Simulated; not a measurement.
# LaPd2Si2, revPBE: a self-consistent calculation at fixed positions

Program: an electronic-structure code (development build), plane waves with its own PAW datasets. The cell is a known structure type with other elements put in, at an estimated volume. It was generated, and needn't be a real material.

## Input

Lengths are in Å, energies in eV and positions fractional. Keys for the starting density, mixing and convergence are left out.

```yaml
crystal:
  lattice:
    - [0.0, 4.244244, 0.0]
    - [4.244244, 0.0, 0.0]
    - [2.122122, 2.122122, -5.063254]
  atoms:
    - { symbol: La, position: [0.0, 0.0, 0.0] }
    - { symbol: Pd, position: [0.75, 0.25, 0.5] }
    - { symbol: Pd, position: [0.25, 0.75, 0.5] }
    - { symbol: Si, position: [0.375, 0.375, 0.25] }
    - { symbol: Si, position: [0.625, 0.625, 0.75] }
kpoints:
  mp_grid: { grid: [5, 5, 4], shift: [0.5, 0.5, 0.0] }
magnetization:
  spin_polarized: false
scf:
  occupations: { method: fermi_dirac }
  lower_state_search: "off"
hamiltonian:
  pseudopotentials: { kind: paw }
  xc: revpbe
basis:
  ecutwfc: 420
```

## Result

- Free energy: -21494.2582 eV per cell, -4298.8516 eV per atom (its zero depends on the PAW datasets)
- Energy extrapolated to zero smearing: -21494.2003 eV per cell
- Valence electrons: 55
- k-points at the start of the run: 33
- Spin: not polarised

Electrons near each atom are the smooth valence density's integral over a sphere (radii in Å: La 1.40, Pd 1.40, Si 1.40). The spheres may overlap, only waves up to 11 Å⁻¹ are summed, and the values aren't ionic charges.

| Atom | Electrons |
|---|---|
| La 1 | 8.22 |
| Pd 2 | 17.52 |
| Pd 3 | 17.52 |
| Si 4 | 3.58 |
| Si 5 | 3.58 |

Long-wave Fourier components of the smooth valence density, as its integral over the cell times exp(-iG·r), in electrons:

| h k l | d, Å | Re | Im |
|---|---|---|---|
| 0 0 1 | 5.063 | -23.2 | 0.00 |
| 0 1 0 | 3.914 | 3.12 | 0.00 |
| 0 1 1 | 3.914 | 3.12 | 0.00 |
| 1 0 0 | 3.914 | 3.12 | 0.00 |
| 1 0 1 | 3.914 | 3.12 | 0.00 |
| 1 1 1 | 3.001 | -17.2 | 0.00 |
| 1 -1 0 | 3.001 | -17.3 | 0.00 |
| 0 1 2 | 2.642 | 4.06 | 0.00 |
| 0 1 -1 | 2.642 | 4.05 | 0.00 |
| 1 0 2 | 2.642 | 4.06 | 0.00 |
| 1 0 -1 | 2.642 | 4.05 | 0.00 |
| 1 1 0 | 2.582 | 23.3 | 0.00 |
| 1 1 2 | 2.582 | 23.3 | 0.00 |
| 1 -1 1 | 2.582 | 23.3 | 0.00 |

This state isn't known to be the ground state.
